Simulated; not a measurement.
# Mg2NaAs2, r2SCAN: a self-consistent calculation at fixed positions

Program: an electronic-structure code (development build), plane waves with its own PAW datasets. The cell is a crystal's, with a point defect. It was generated, and needn't be a real material.

## Input

Lengths are in Å, energies in eV and positions fractional. Keys for the starting density, mixing and convergence are left out.

```yaml
crystal:
  lattice:
    - [4.287752, 0.00033, 0.014579]
    - [0.00033, 4.367238, -0.047577]
    - [0.023533, -0.076798, 6.813507]
  atoms:
    - { symbol: Mg, position: [0.016496, 0.975424, 0.002936] }
    - { symbol: Mg, position: [0.475572, 0.562857, 0.013849] }
    - { symbol: Na, position: [0.991846, 0.510705, 0.33652] }
    - { symbol: As, position: [0.496088, 0.015813, 0.251178] }
    - { symbol: As, position: [0.929193, 0.514303, 0.786891] }
kpoints:
  mp_grid: { grid: [4, 4, 3], shift: [0.5, 0.5, 0.5] }
magnetization:
  spin_polarized: false
scf:
  occupations: { method: cold, width: 0.1023 }
  lower_state_search: "off"
hamiltonian:
  pseudopotentials: { kind: paw }
  xc: r2scan
basis:
  ecutwfc: 500
```

## Result

- Free energy: -15072.1940 eV per cell, -3014.4388 eV per atom (its zero depends on the PAW datasets)
- Energy extrapolated to zero smearing: -15072.1924 eV per cell
- Valence electrons: 59
- k-points at the start of the run: 24
- Spin: not polarised

Electrons near each atom are the smooth valence density's integral over a sphere (radii in Å: Mg 1.40, Na 1.40, As 1.40). The spheres may overlap, only waves up to 11 Å⁻¹ are summed, and the values aren't ionic charges.

| Atom | Electrons |
|---|---|
| Mg 1 | 9.08 |
| Mg 2 | 9.13 |
| Na 3 | 8.27 |
| As 4 | 14.08 |
| As 5 | 14.06 |

Long-wave Fourier components of the smooth valence density, as its integral over the cell times exp(-iG·r), in electrons:

| h k l | d, Å | Re | Im |
|---|---|---|---|
| 0 0 1 | 6.812 | 16.9 | -8.35 |
| 0 1 0 | 4.366 | -6.95 | 4.81 |
| 1 0 0 | 4.288 | 6.29 | 3.26 |
| 0 1 -1 | 3.714 | 2.91 | 20.1 |
| 1 0 1 | 3.640 | -5.96 | 14.7 |
| 0 1 1 | 3.640 | 0.05 | -11.5 |
| 1 0 -1 | 3.618 | 3.70 | -16.7 |
| 0 0 2 | 3.406 | -9.10 | 9.53 |
| 1 1 0 | 3.060 | -12.4 | -4.02 |
| 1 -1 0 | 3.059 | -12.6 | -5.38 |
| 1 -1 1 | 2.812 | 17.1 | 7.39 |
| 1 1 -1 | 2.802 | 10.9 | -7.75 |
| 1 1 1 | 2.780 | 18.6 | 3.49 |
| 1 -1 -1 | 2.769 | 10.6 | -5.24 |

This state isn't known to be the ground state.
